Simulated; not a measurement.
# Mg2Tl2Co, r2SCAN: a self-consistent calculation at fixed positions

Program: an electronic-structure code (development build), plane waves with its own PAW datasets. The cell is a crystal's, with a point defect. It was generated, and needn't be a real material.

## Input

Lengths are in Å, energies in eV and positions fractional. Keys for the starting density, mixing and convergence are left out.

```yaml
crystal:
  lattice:
    - [3.852447, 0.033515, -4.000895]
    - [0.038753, 3.752178, 0.005239]
    - [3.936701, 0.043992, 4.085148]
  atoms:
    - { symbol: Mg, position: [0.014886, 0.986493, 0.01655] }
    - { symbol: Mg, position: [0.482031, 0.987271, 0.518874] }
    - { symbol: Tl, position: [0.000585, 0.542665, 0.503517] }
    - { symbol: Tl, position: [0.516666, 0.534123, 0.986365] }
    - { symbol: Co, position: [0.722443, 0.259568, 0.237671] }
kpoints:
  mp_grid: { grid: [3, 5, 3], shift: [0.0, 0.0, 0.0] }
magnetization:
  spin_polarized: false
scf:
  occupations: { method: cold, width: 0.1777 }
  lower_state_search: "off"
hamiltonian:
  pseudopotentials: { kind: paw }
  xc: r2scan
basis:
  ecutwfc: 500
```

## Result

- Free energy: -31897.5171 eV per cell, -6379.5034 eV per atom (its zero depends on the PAW datasets)
- Energy extrapolated to zero smearing: -31897.5169 eV per cell
- Valence electrons: 63
- k-points at the start of the run: 23
- Spin: not polarised

Electrons near each atom are the smooth valence density's integral over a sphere (radii in Å: Mg 1.40, Tl 1.40, Co 1.39). The spheres may overlap, only waves up to 11 Å⁻¹ are summed, and the values aren't ionic charges.

| Atom | Electrons |
|---|---|
| Mg 1 | 8.85 |
| Mg 2 | 8.85 |
| Tl 3 | 11.36 |
| Tl 4 | 11.68 |
| Co 5 | 17.32 |

Long-wave Fourier components of the smooth valence density, as its integral over the cell times exp(-iG·r), in electrons:

| h k l | d, Å | Re | Im |
|---|---|---|---|
| 0 0 1 | 5.669 | 1.17 | -14.3 |
| 1 0 0 | 5.550 | -2.62 | 14.6 |
| 1 0 -1 | 4.042 | -16.5 | 2.09 |
| 1 0 1 | 3.893 | 11.9 | 2.36 |
| 0 1 0 | 3.752 | -2.00 | -8.71 |
| 0 1 1 | 3.152 | -13.3 | -1.32 |
| 1 1 0 | 3.127 | 13.0 | -0.23 |
| 0 1 -1 | 3.105 | 13.0 | -1.41 |
| 1 -1 0 | 3.090 | -12.5 | -5.47 |
| 0 0 2 | 2.834 | 14.1 | -4.13 |
| 2 0 0 | 2.775 | 14.4 | -5.19 |
| 1 -1 -1 | 2.753 | 27.5 | -9.37 |
| 1 1 -1 | 2.747 | 24.5 | 10.7 |
| 1 1 1 | 2.729 | 27.6 | -15.2 |

This state isn't known to be the ground state.
